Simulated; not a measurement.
# Cd2C2O6, PBE: a self-consistent calculation at fixed positions

Program: an electronic-structure code (development build), plane waves with its own PAW datasets. The cell is strained, with displaced atoms. It was generated, and needn't be a real material.

## Input

Lengths are in Å, energies in eV and positions fractional. Keys for the starting density, mixing and convergence are left out.

```yaml
crystal:
  lattice:
    - [2.429776, 4.200775, 0.02776]
    - [-2.455483, 4.215618, -0.081898]
    - [-2.325856, 1.375644, 5.473659]
  atoms:
    - { symbol: Cd, position: [0.004015, 0.989451, 0.024197] }
    - { symbol: Cd, position: [0.460005, 0.024733, 0.476895] }
    - { symbol: C, position: [0.243651, 0.516002, 0.741457] }
    - { symbol: C, position: [0.762029, 0.529153, 0.221045] }
    - { symbol: O, position: [0.509356, 0.264773, 0.742274] }
    - { symbol: O, position: [0.236263, 0.776272, 0.755694] }
    - { symbol: O, position: [0.023945, 0.466454, 0.733298] }
    - { symbol: O, position: [0.465455, 0.762548, 0.243519] }
    - { symbol: O, position: [0.76182, 0.251008, 0.236253] }
    - { symbol: O, position: [0.018599, 0.474928, 0.256292] }
kpoints:
  mp_grid: { grid: [5, 5, 3], shift: [0.0, 0.0, 0.0] }
magnetization:
  spin_polarized: false
scf:
  occupations: { method: fermi_dirac, width: 0.0775 }
  lower_state_search: "off"
hamiltonian:
  pseudopotentials: { kind: paw }
  xc: pbe
total_charge: -2
basis:
  ecutwfc: 420
```

## Result

- Free energy: -20388.7256 eV per cell, -2038.8726 eV per atom (its zero depends on the PAW datasets)
- Energy extrapolated to zero smearing: -20388.7040 eV per cell
- Valence electrons: 86
- k-points at the start of the run: 38
- Spin: not polarised

Electrons near each atom are the smooth valence density's integral over a sphere (radii in Å: Cd 1.40, C 1.06, O 0.95). The spheres may overlap, only waves up to 11 Å⁻¹ are summed, and the values aren't ionic charges.

| Atom | Electrons |
|---|---|
| Cd 1 | 19.03 |
| Cd 2 | 19.00 |
| C 3 | 6.52 |
| C 4 | 6.37 |
| O 5 | 6.05 |
| O 6 | 6.02 |
| O 7 | 6.12 |
| O 8 | 5.94 |
| O 9 | 6.00 |
| O 10 | 6.29 |

Long-wave Fourier components of the smooth valence density, as its integral over the cell times exp(-iG·r), in electrons:

| h k l | d, Å | Re | Im |
|---|---|---|---|
| 0 0 1 | 5.533 | 0.18 | -5.07 |
| 1 0 0 | 4.114 | 1.53 | -6.41 |
| 1 1 0 | 4.091 | 0.99 | -2.15 |
| 0 1 1 | 4.059 | 0.87 | -0.76 |
| 0 1 0 | 3.841 | 16.4 | -2.54 |
| 1 1 1 | 3.734 | 16.4 | 1.72 |
| 1 0 -1 | 3.709 | 15.9 | 4.60 |
| 1 0 1 | 3.005 | 37.1 | 3.49 |
| 1 1 -1 | 2.973 | 40.3 | 0.30 |
| 0 1 2 | 2.899 | 36.4 | 1.35 |
| 0 0 2 | 2.767 | -4.51 | -2.84 |
| 0 1 -1 | 2.671 | 0.21 | 6.72 |
| 1 1 2 | 2.591 | -0.83 | -6.65 |
| 1 0 -2 | 2.568 | -2.61 | 5.53 |

This state isn't known to be the ground state.
